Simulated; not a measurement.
# GeP, PBE with spin-orbit coupling: a self-consistent calculation at fixed positions

Program: an electronic-structure code (development build), plane waves with its own PAW datasets. The cell is a known structure type with other elements put in, at an estimated volume, with no exact symmetry. It was generated, and needn't be a real material.

## Input

Lengths are in Å, energies in eV and positions fractional. Keys for the starting density, mixing and convergence are left out.

```yaml
crystal:
  lattice:
    - [0.09042006, 3.59346153, -0.03421808]
    - [3.5284714, 0.09042006, -0.01650368]
    - [1.82229026, 1.86857142, -2.75978836]
  atoms:
    - { symbol: Ge, position: [0.936488, 0.001547, 0.953601] }
    - { symbol: P, position: [0.399123, 0.393369, 0.161978] }
kpoints:
  mp_grid: { grid: [6, 6, 7], shift: [0.5, 0.0, 0.5] }
magnetization:
  noncollinear: true
  spin_orbit: true
scf:
  occupations: { method: fermi_dirac }
hamiltonian:
  pseudopotentials: { kind: paw_fr }
  xc: pbe
basis:
  ecutwfc: 420
```

## Result

- Free energy: -5050.3177 eV per cell, -2525.1589 eV per atom (its zero depends on the PAW datasets)
- Energy extrapolated to zero smearing: -5050.3109 eV per cell
- Valence electrons: 19
- k-points at the start of the run: 126
- Spin: spinor wavefunctions, with every site's spin moment under 0.01 μB

Electrons near each atom are the smooth valence density's integral over a sphere (radii in Å: Ge 1.40, P 1.39). The spheres may overlap, only waves up to 11 Å⁻¹ are summed, and the values aren't ionic charges.

| Atom | Electrons |
|---|---|
| Ge 1 | 13.21 |
| P 2 | 4.76 |

Long-wave Fourier components of the smooth valence density, as its integral over the cell times exp(-iG·r), in electrons:

| h k l | d, Å | Re | Im |
|---|---|---|---|
| 1 0 1 | 3.027 | 5.81 | 6.83 |
| 1 0 0 | 2.975 | 7.42 | 2.68 |
| 0 1 1 | 2.974 | 7.57 | 3.26 |
| 0 1 0 | 2.951 | 8.20 | -1.15 |
| 0 0 1 | 2.734 | 9.49 | 1.37 |
| 1 1 1 | 2.581 | 7.99 | 5.88 |
| 1 -1 0 | 2.454 | 8.82 | 3.34 |
| 1 1 2 | 1.896 | 4.02 | 5.65 |
| 1 1 0 | 1.859 | 6.36 | 2.70 |
| 1 -1 1 | 1.832 | 5.18 | 4.30 |
| 1 -1 -1 | 1.820 | 6.67 | 0.83 |
| 2 0 1 | 1.795 | 3.12 | 5.92 |
| 0 2 1 | 1.762 | 6.31 | 1.76 |
| 1 0 2 | 1.638 | 3.42 | 4.98 |

This state isn't known to be the ground state.
